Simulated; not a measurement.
# S4C4N4Ag4, a composed functional: a self-consistent calculation at fixed positions

Program: an electronic-structure code (development build), plane waves with its own PAW datasets. The cell matches entry 2300528 of the Crystallography Open Database, at 0.997 times its volume per atom.

## Input

Lengths are in Å, energies in eV and positions fractional. Keys for the starting density, mixing and convergence are left out.

```yaml
crystal:
  lattice:
    - [4.079195, 0.0, 0.0]
    - [0.0, 7.036437, 0.0]
    - [0.0, 0.0, 11.208546]
  atoms:
    - { symbol: S, position: [0.0, 0.525, 0.239] }
    - { symbol: S, position: [0.5, 0.975, 0.739] }
    - { symbol: S, position: [0.0, 0.475, 0.761] }
    - { symbol: S, position: [0.5, 0.025, 0.261] }
    - { symbol: C, position: [0.0, 0.656, 0.106] }
    - { symbol: C, position: [0.5, 0.844, 0.606] }
    - { symbol: C, position: [0.0, 0.344, 0.894] }
    - { symbol: C, position: [0.5, 0.156, 0.394] }
    - { symbol: "N", position: [0.0, 0.758, 0.029] }
    - { symbol: "N", position: [0.5, 0.742, 0.529] }
    - { symbol: "N", position: [0.0, 0.242, 0.971] }
    - { symbol: "N", position: [0.5, 0.258, 0.471] }
    - { symbol: Ag, position: [0.0, 0.1718, 0.1434] }
    - { symbol: Ag, position: [0.5, 0.3282, 0.6434] }
    - { symbol: Ag, position: [0.0, 0.8282, 0.8566] }
    - { symbol: Ag, position: [0.5, 0.6718, 0.3566] }
kpoints:
  mp_grid: { grid: [5, 3, 2], shift: [0.0, 0.5, 0.5] }
magnetization:
  spin_polarized: false
scf:
  occupations: { method: cold, width: 0.0141 }
  lower_state_search: "off"
hamiltonian:
  pseudopotentials: { kind: paw }
  xc: { exchange: rpw86, correlation: pbe }
basis:
  ecutwfc: 420
```

## Result

- Free energy: -36779.4638 eV per cell, -2298.7165 eV per atom (its zero depends on the PAW datasets)
- Energy extrapolated to zero smearing: -36779.4638 eV per cell
- Valence electrons: 136
- k-points at the start of the run: 6
- Spin: not polarised

Electrons near each atom are the smooth valence density's integral over a sphere (radii in Å: S 1.32, C 1.06, N 1.02, Ag 1.40). The spheres may overlap, only waves up to 11 Å⁻¹ are summed, and the values aren't ionic charges.

| Atom | Electrons |
|---|---|
| S 1 | 5.51 |
| S 2 | 5.51 |
| S 3 | 5.51 |
| S 4 | 5.51 |
| C 5 | 4.90 |
| C 6 | 4.90 |
| C 7 | 4.90 |
| C 8 | 4.90 |
| N 9 | 5.50 |
| N 10 | 5.50 |
| N 11 | 5.50 |
| N 12 | 5.50 |
| Ag 13 | 18.12 |
| Ag 14 | 18.12 |
| Ag 15 | 18.12 |
| Ag 16 | 18.12 |

Long-wave Fourier components of the smooth valence density, as its integral over the cell times exp(-iG·r), in electrons:

| h k l | d, Å | Re | Im |
|---|---|---|---|
| 0 1 1 | 5.959 | 13.5 | 0.00 |
| 0 1 -1 | 5.959 | 13.5 | 0.00 |
| 0 0 2 | 5.604 | -14.1 | 0.00 |
| 0 1 2 | 4.384 | -37.3 | 0.00 |
| 0 1 -2 | 4.384 | 37.3 | 0.00 |
| 1 0 1 | 3.833 | 61.3 | 0.00 |
| 1 0 -1 | 3.833 | 61.3 | 0.00 |
| 1 1 0 | 3.529 | 8.76 | 0.00 |
| 1 -1 0 | 3.529 | 8.76 | 0.00 |
| 0 2 0 | 3.518 | -37.6 | 0.00 |
| 1 1 1 | 3.366 | -27.9 | 0.00 |
| 1 1 -1 | 3.366 | 27.9 | 0.00 |
| 1 -1 1 | 3.366 | 27.9 | 0.00 |
| 1 -1 -1 | 3.366 | -27.9 | 0.00 |

This state isn't known to be the ground state.
